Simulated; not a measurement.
# O8Al4Sr2, PBE: a self-consistent calculation at fixed positions

Program: an electronic-structure code (development build), plane waves with its own PAW datasets. The cell is a known structure type with other elements put in, at an estimated volume. It was generated, and needn't be a real material.

## Input

Lengths are in Å, energies in eV and positions fractional. Keys for the starting density, mixing and convergence are left out.

```yaml
crystal:
  lattice:
    - [5.729068, 0.0, 0.0]
    - [0.0, 3.879907, 0.0]
    - [-1.433133, 0.0, 7.133257]
  atoms:
    - { symbol: O, position: [0.6377, 0.25, 0.0746] }
    - { symbol: O, position: [0.3623, 0.75, 0.9254] }
    - { symbol: O, position: [0.1361, 0.25, 0.0713] }
    - { symbol: O, position: [0.8639, 0.75, 0.9287] }
    - { symbol: Al, position: [0.3434, 0.25, 0.8882] }
    - { symbol: Al, position: [0.6566, 0.75, 0.1118] }
    - { symbol: Sr, position: [0.7309, 0.25, 0.4273] }
    - { symbol: Sr, position: [0.2691, 0.75, 0.5727] }
    - { symbol: O, position: [0.5472, 0.25, 0.6968] }
    - { symbol: O, position: [0.4528, 0.75, 0.3032] }
    - { symbol: O, position: [0.0612, 0.25, 0.6934] }
    - { symbol: O, position: [0.9388, 0.75, 0.3066] }
    - { symbol: Al, position: [0.8454, 0.25, 0.871] }
    - { symbol: Al, position: [0.1546, 0.75, 0.129] }
kpoints:
  mp_grid: { grid: [3, 5, 3], shift: [0.5, 0.0, 0.5] }
magnetization:
  spin_polarized: false
scf:
  occupations: { method: fermi_dirac, width: 0.1415 }
  lower_state_search: "off"
hamiltonian:
  pseudopotentials: { kind: paw }
  xc: pbe
basis:
  ecutwfc: 420
```

## Result

- Free energy: -13799.3661 eV per cell, -985.6690 eV per atom (its zero depends on the PAW datasets)
- Energy extrapolated to zero smearing: -13799.3661 eV per cell
- Valence electrons: 80
- k-points at the start of the run: 15
- Spin: not polarised

Electrons near each atom are the smooth valence density's integral over a sphere (radii in Å: O 0.95, Al 1.40, Sr 1.40). The spheres may overlap, only waves up to 11 Å⁻¹ are summed, and the values aren't ionic charges.

| Atom | Electrons |
|---|---|
| O 1 | 5.85 |
| O 2 | 5.85 |
| O 3 | 5.83 |
| O 4 | 5.83 |
| Al 5 | 3.51 |
| Al 6 | 3.51 |
| Sr 7 | 8.23 |
| Sr 8 | 8.23 |
| O 9 | 5.77 |
| O 10 | 5.77 |
| O 11 | 5.77 |
| O 12 | 5.77 |
| Al 13 | 3.22 |
| Al 14 | 3.22 |

Long-wave Fourier components of the smooth valence density, as the integral over the cell of the density times exp(-iG·r), in electrons:

| h k l | d, Å | Re | Im |
|---|---|---|---|
| 0 0 1 | 7.133 | 4.08 | 0.00 |
| 1 0 0 | 5.617 | -2.04 | 0.00 |
| 1 0 -1 | 4.908 | -5.63 | 0.00 |
| 1 0 1 | 4.043 | 7.71 | 0.00 |
| 0 0 2 | 3.567 | 3.57 | 0.00 |
| 0 1 1 | 3.408 | 7.02 | 0.00 |
| 0 1 -1 | 3.408 | -7.02 | 0.00 |
| 1 0 -2 | 3.321 | 8.52 | 0.00 |
| 1 1 0 | 3.192 | 9.31 | 0.00 |
| 1 -1 0 | 3.192 | -9.31 | 0.00 |
| 1 1 -1 | 3.044 | -8.69 | 0.00 |
| 1 -1 -1 | 3.044 | 8.69 | 0.00 |
| 2 0 -1 | 2.808 | -0.83 | 0.00 |
| 2 0 0 | 2.808 | 2.20 | 0.00 |

This state isn't known to be the ground state.
